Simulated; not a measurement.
# Pu, PBEsol +U with spin-orbit coupling: a self-consistent calculation at fixed positions

Program: an electronic-structure code (development build), plane waves with its own PAW datasets. The cell is a known structure type with other elements put in, at an estimated volume. It was generated, and needn't be a real material.

## Input

Lengths are in Å, energies in eV and positions fractional. Keys for the starting density, mixing and convergence are left out.

```yaml
crystal:
  lattice:
    - [0.0, 2.857638, 2.857638]
    - [2.857638, 0.0, 2.857638]
    - [2.857638, 2.857638, 0.0]
  atoms:
    - { symbol: Pu, position: [0.0, 0.0, 0.0] }
kpoints:
  mp_grid: { grid: [6, 6, 6], shift: [0.0, 0.0, 0.0] }
magnetization:
  noncollinear: true
  spin_orbit: true
scf:
  occupations: { method: fermi_dirac }
hamiltonian:
  pseudopotentials: { kind: paw_fr }
  xc: pbesol
  hubbard:
    projectors: all-electron-ortho-atomic
    sites: [{ species: Pu, l: f, u_eff: 1.76 }]
basis:
  ecutwfc: 420
```

## Result

- Free energy: -14971.8894 eV per cell, -14971.8894 eV per atom (its zero depends on the PAW datasets)
- Energy extrapolated to zero smearing: -14971.8179 eV per cell
- Valence electrons: 16
- k-points at the start of the run: 16
- Spin: spinor wavefunctions, with every site's spin moment under 0.01 μB

Electrons near each atom are the smooth valence density's integral over a sphere (radii in Å: Pu 1.40). The spheres may overlap, only waves up to 11 Å⁻¹ are summed, and the values aren't ionic charges.

| Atom | Electrons |
|---|---|
| Pu 1 | 13.10 |

Eigenvalues of the Hubbard occupation matrices (spin and orbital together):

- Pu 1 5f: 0.01 0.01 0.01 0.01 0.01 0.01 0.01 0.01 0.88 0.88 0.92 0.92 0.92 0.92

Long-wave Fourier components of the smooth valence density, as the integral over the cell of the density times exp(-iG·r), in electrons:

| h k l | d, Å | Re | Im |
|---|---|---|---|
| 0 1 0 | 3.300 | 8.31 | 0.00 |
| 1 0 0 | 3.300 | 8.31 | 0.00 |
| 0 0 1 | 3.300 | 8.31 | 0.00 |
| 1 1 1 | 3.300 | 8.31 | 0.00 |
| 0 1 1 | 2.858 | 7.02 | 0.00 |
| 1 0 1 | 2.858 | 7.02 | 0.00 |
| 1 1 0 | 2.858 | 7.02 | 0.00 |
| 1 -1 0 | 2.021 | 3.80 | 0.00 |
| 0 1 -1 | 2.021 | 3.80 | 0.00 |
| 1 0 -1 | 2.021 | 3.80 | 0.00 |
| 1 2 1 | 2.021 | 3.80 | 0.00 |
| 2 1 1 | 2.021 | 3.80 | 0.00 |
| 1 1 2 | 2.021 | 3.80 | 0.00 |
| 0 2 1 | 1.723 | 2.32 | 0.00 |

A later search on this cell and these settings reached a state 1540 meV per atom lower, so the state above isn't the ground state. An open f shell has many self-consistent states, and a run often ends in a higher one.
